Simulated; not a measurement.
# BiSe2, PBE: a self-consistent calculation at fixed positions

Program: an electronic-structure code (development build), plane waves with its own PAW datasets. The cell is a crystal's, with a point defect. It was generated, and needn't be a real material.

## Input

Lengths are in Å, energies in eV and positions fractional. Keys for the starting density, mixing and convergence are left out.

```yaml
crystal:
  lattice:
    - [4.159309, 0.047496, -0.000731]
    - [-2.038522, 3.764433, 0.010328]
    - [-2.067259, 1.259684, 7.916477]
  atoms:
    - { symbol: Bi, position: [0.586695, 0.508083, 0.517181] }
    - { symbol: Se, position: [0.210593, 0.673664, 0.728932] }
    - { symbol: Se, position: [0.715492, 0.222105, 0.314163] }
kpoints:
  mp_grid: { grid: [5, 5, 3], shift: [0.5, 0.0, 0.5] }
magnetization:
  spin_polarized: false
scf:
  occupations: { method: gaussian, width: 0.0811 }
  lower_state_search: "off"
hamiltonian:
  pseudopotentials: { kind: paw }
  xc: pbe
basis:
  ecutwfc: 420
```

## Result

- Free energy: -23334.4792 eV per cell, -7778.1597 eV per atom (its zero depends on the PAW datasets)
- Energy extrapolated to zero smearing: -23334.4721 eV per cell
- Valence electrons: 47
- k-points at the start of the run: 38
- Spin: not polarised

Electrons near each atom are the smooth valence density's integral over a sphere (radii in Å: Bi 1.40, Se 1.40). The spheres may overlap, only waves up to 11 Å⁻¹ are summed, and the values aren't ionic charges.

| Atom | Electrons |
|---|---|
| Bi 1 | 12.72 |
| Se 2 | 14.85 |
| Se 3 | 14.89 |

Long-wave Fourier components of the smooth valence density, as its integral over the cell times exp(-iG·r), in electrons:

| h k l | d, Å | Re | Im |
|---|---|---|---|
| 0 0 1 | 7.913 | -21.1 | 2.51 |
| 0 0 2 | 3.956 | -11.1 | 3.64 |
| 0 1 0 | 3.737 | -13.0 | -0.78 |
| 1 0 0 | 3.638 | -7.56 | 4.80 |
| 0 1 1 | 3.614 | -12.5 | -5.68 |
| 1 -1 -1 | 3.572 | 0.99 | 3.79 |
| 1 0 -1 | 3.513 | -13.3 | -12.1 |
| 1 -1 0 | 3.452 | -15.4 | -2.03 |
| 0 1 -1 | 3.185 | 28.3 | 10.5 |
| 1 0 1 | 3.131 | 27.8 | -2.83 |
| 1 -1 -2 | 3.089 | 24.8 | 0.89 |
| 0 1 2 | 2.968 | 6.29 | 2.84 |
| 1 0 -2 | 2.905 | 2.16 | 7.57 |
| 1 -1 1 | 2.870 | -3.42 | 3.56 |

This state isn't known to be the ground state.
